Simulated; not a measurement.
# Cr2Na4F8, r2SCAN: a self-consistent calculation at fixed positions

Program: an electronic-structure code (development build), plane waves with its own PAW datasets. The cell is strained, with displaced atoms. It was generated, and needn't be a real material.

## Input

Lengths are in Å, energies in eV and positions fractional. Keys for the starting density, mixing and convergence are left out.

```yaml
crystal:
  lattice:
    - [3.20744, 0.014056, 0.006456]
    - [0.040088, 9.397543, -0.022558]
    - [-0.258934, -0.014549, 5.587177]
  atoms:
    - { symbol: Cr, position: [0.017091, 0.003759, 0.00056] }
    - { symbol: Cr, position: [0.011764, 0.504158, 0.506019] }
    - { symbol: Na, position: [0.500371, 0.18518, 0.417381] }
    - { symbol: Na, position: [0.463048, 0.689631, 0.064753] }
    - { symbol: Na, position: [0.495993, 0.823097, 0.563512] }
    - { symbol: Na, position: [0.520131, 0.316978, 0.933736] }
    - { symbol: F, position: [0.573178, 0.446114, 0.275094] }
    - { symbol: F, position: [0.454579, 0.949079, 0.237154] }
    - { symbol: F, position: [0.438841, 0.551055, 0.737716] }
    - { symbol: F, position: [0.568369, 0.055189, 0.769043] }
    - { symbol: F, position: [0.021404, 0.192975, 0.140858] }
    - { symbol: F, position: [0.985349, 0.69568, 0.370787] }
    - { symbol: F, position: [0.982987, 0.802104, 0.855154] }
    - { symbol: F, position: [0.014703, 0.306515, 0.633614] }
kpoints:
  mp_grid: { grid: [6, 2, 3], shift: [0.0, 0.5, 0.5] }
magnetization:
  spin_polarized: false
scf:
  occupations: { method: fermi_dirac, width: 0.0324 }
  lower_state_search: "off"
hamiltonian:
  pseudopotentials: { kind: paw }
  xc: r2scan
basis:
  ecutwfc: 500
```

## Result

- Free energy: -19208.1995 eV per cell, -1372.0143 eV per atom (its zero depends on the PAW datasets)
- Energy extrapolated to zero smearing: -19208.1865 eV per cell
- Valence electrons: 120
- k-points at the start of the run: 18
- Spin: not polarised

Electrons near each atom are the smooth valence density's integral over a sphere (radii in Å: Cr 1.40, Na 1.40, F 0.96). The spheres may overlap, only waves up to 11 Å⁻¹ are summed, and the values aren't ionic charges.

| Atom | Electrons |
|---|---|
| Cr 1 | 13.62 |
| Cr 2 | 13.74 |
| Na 3 | 8.47 |
| Na 4 | 8.44 |
| Na 5 | 8.48 |
| Na 6 | 8.41 |
| F 7 | 6.76 |
| F 8 | 6.76 |
| F 9 | 6.77 |
| F 10 | 6.76 |
| F 11 | 6.79 |
| F 12 | 6.78 |
| F 13 | 6.77 |
| F 14 | 6.77 |

Long-wave Fourier components of the smooth valence density, as its integral over the cell times exp(-iG·r), in electrons:

| h k l | d, Å | Re | Im |
|---|---|---|---|
| 0 1 0 | 9.397 | 0.44 | -0.20 |
| 0 0 1 | 5.588 | -0.60 | -0.09 |
| 0 1 -1 | 4.813 | 21.3 | 0.41 |
| 0 1 1 | 4.793 | 19.2 | -1.97 |
| 0 2 0 | 4.699 | 2.68 | -0.42 |
| 0 2 -1 | 3.605 | 5.31 | -1.96 |
| 0 2 1 | 3.588 | -6.38 | -0.15 |
| 1 0 0 | 3.204 | -6.12 | -1.63 |
| 0 3 0 | 3.132 | -0.42 | -0.77 |
| 1 1 0 | 3.041 | 2.06 | 0.48 |
| 1 -1 0 | 3.025 | -3.68 | -0.24 |
| 1 0 -1 | 2.834 | -0.05 | -2.16 |
| 0 0 2 | 2.794 | 10.5 | 1.50 |
| 0 3 -1 | 2.738 | 28.9 | -2.66 |

This state isn't known to be the ground state.
